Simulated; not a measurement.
# O10RbNb3Sr2, a composed functional: a self-consistent calculation at fixed positions

Program: an electronic-structure code (development build), plane waves with its own PAW datasets. The cell is a slab in vacuum. It was generated, and needn't be a real material.

## Input

Lengths are in Å, energies in eV and positions fractional. Keys for the starting density, mixing and convergence are left out.

```yaml
crystal:
  lattice:
    - [4.061622, 0.0, 0.0]
    - [-0.401915, 15.767206, 0.0]
    - [0.0, 0.0, 13.689642]
  atoms:
    - { symbol: O, position: [0.5348, 0.253957, 0.042421] }
    - { symbol: O, position: [0.078553, 0.224476, 0.199543] }
    - { symbol: O, position: [0.467913, 0.691031, 0.177588] }
    - { symbol: O, position: [0.995815, 0.739093, 0.028752] }
    - { symbol: O, position: [0.046529, 0.370325, 0.099102] }
    - { symbol: O, position: [0.062952, 0.55551, 0.162583] }
    - { symbol: Rb, position: [0.498406, 0.446777, 0.248484] }
    - { symbol: O, position: [0.472902, 0.930803, 0.255506] }
    - { symbol: O, position: [0.005496, 0.981957, 0.115072] }
    - { symbol: Nb, position: [0.036417, 0.941805, 0.25488] }
    - { symbol: Nb, position: [0.039043, 0.255937, 0.066347] }
    - { symbol: Nb, position: [0.979775, 0.672273, 0.185448] }
    - { symbol: Sr, position: [0.464268, 0.107379, 0.170397] }
    - { symbol: Sr, position: [0.509948, 0.836282, 0.074523] }
    - { symbol: O, position: [0.983599, 0.12949, 0.014165] }
    - { symbol: O, position: [0.025437, 0.816054, 0.233333] }
kpoints:
  mp_grid: { grid: [5, 2, 1], shift: [0.5, 0.5, 0.0] }
magnetization:
  spin_polarized: false
scf:
  occupations: { method: fermi_dirac }
  lower_state_search: "off"
hamiltonian:
  pseudopotentials: { kind: paw }
  xc: { exchange: { b88: 0.42, slater: 0.58 }, correlation: pbe }
basis:
  ecutwfc: 420
```

## Result

- Free energy: -29095.6197 eV per cell, -1818.4762 eV per atom (its zero depends on the PAW datasets)
- Energy extrapolated to zero smearing: -29095.4909 eV per cell
- Valence electrons: 128
- k-points at the start of the run: 5
- Spin: not polarised

Electrons near each atom are the smooth valence density's integral over a sphere (radii in Å: O 0.95, Rb 1.40, Nb 1.40, Sr 1.40). The spheres may overlap, only waves up to 11 Å⁻¹ are summed, and the values aren't ionic charges.

| Atom | Electrons |
|---|---|
| O 1 | 5.59 |
| O 2 | 5.61 |
| O 3 | 5.62 |
| O 4 | 5.40 |
| O 5 | 5.57 |
| O 6 | 5.52 |
| Rb 7 | 7.44 |
| O 8 | 5.72 |
| O 9 | 5.48 |
| Nb 10 | 11.86 |
| Nb 11 | 11.94 |
| Nb 12 | 11.36 |
| Sr 13 | 7.99 |
| Sr 14 | 7.96 |
| O 15 | 5.41 |
| O 16 | 5.54 |

Long-wave Fourier components of the smooth valence density, as its integral over the cell times exp(-iG·r), in electrons:

| h k l | d, Å | Re | Im |
|---|---|---|---|
| 0 1 0 | 15.767 | 15.9 | 3.95 |
| 0 0 1 | 13.690 | 64.3 | -88.4 |
| 0 1 1 | 10.337 | 16.5 | -18.1 |
| 0 1 -1 | 10.337 | -5.60 | 2.32 |
| 0 2 0 | 7.884 | -17.7 | 2.81 |
| 0 0 2 | 6.845 | -21.7 | -60.6 |
| 0 2 1 | 6.832 | -20.1 | -4.25 |
| 0 2 -1 | 6.832 | -28.8 | -6.10 |
| 0 1 2 | 6.279 | -4.07 | -20.8 |
| 0 1 -2 | 6.279 | -1.14 | -20.1 |
| 0 3 0 | 5.256 | 3.95 | 11.3 |
| 0 2 2 | 5.168 | -30.3 | 12.1 |
| 0 2 -2 | 5.168 | -15.4 | -20.6 |
| 0 3 1 | 4.907 | 11.1 | -3.30 |

This state isn't known to be the ground state.
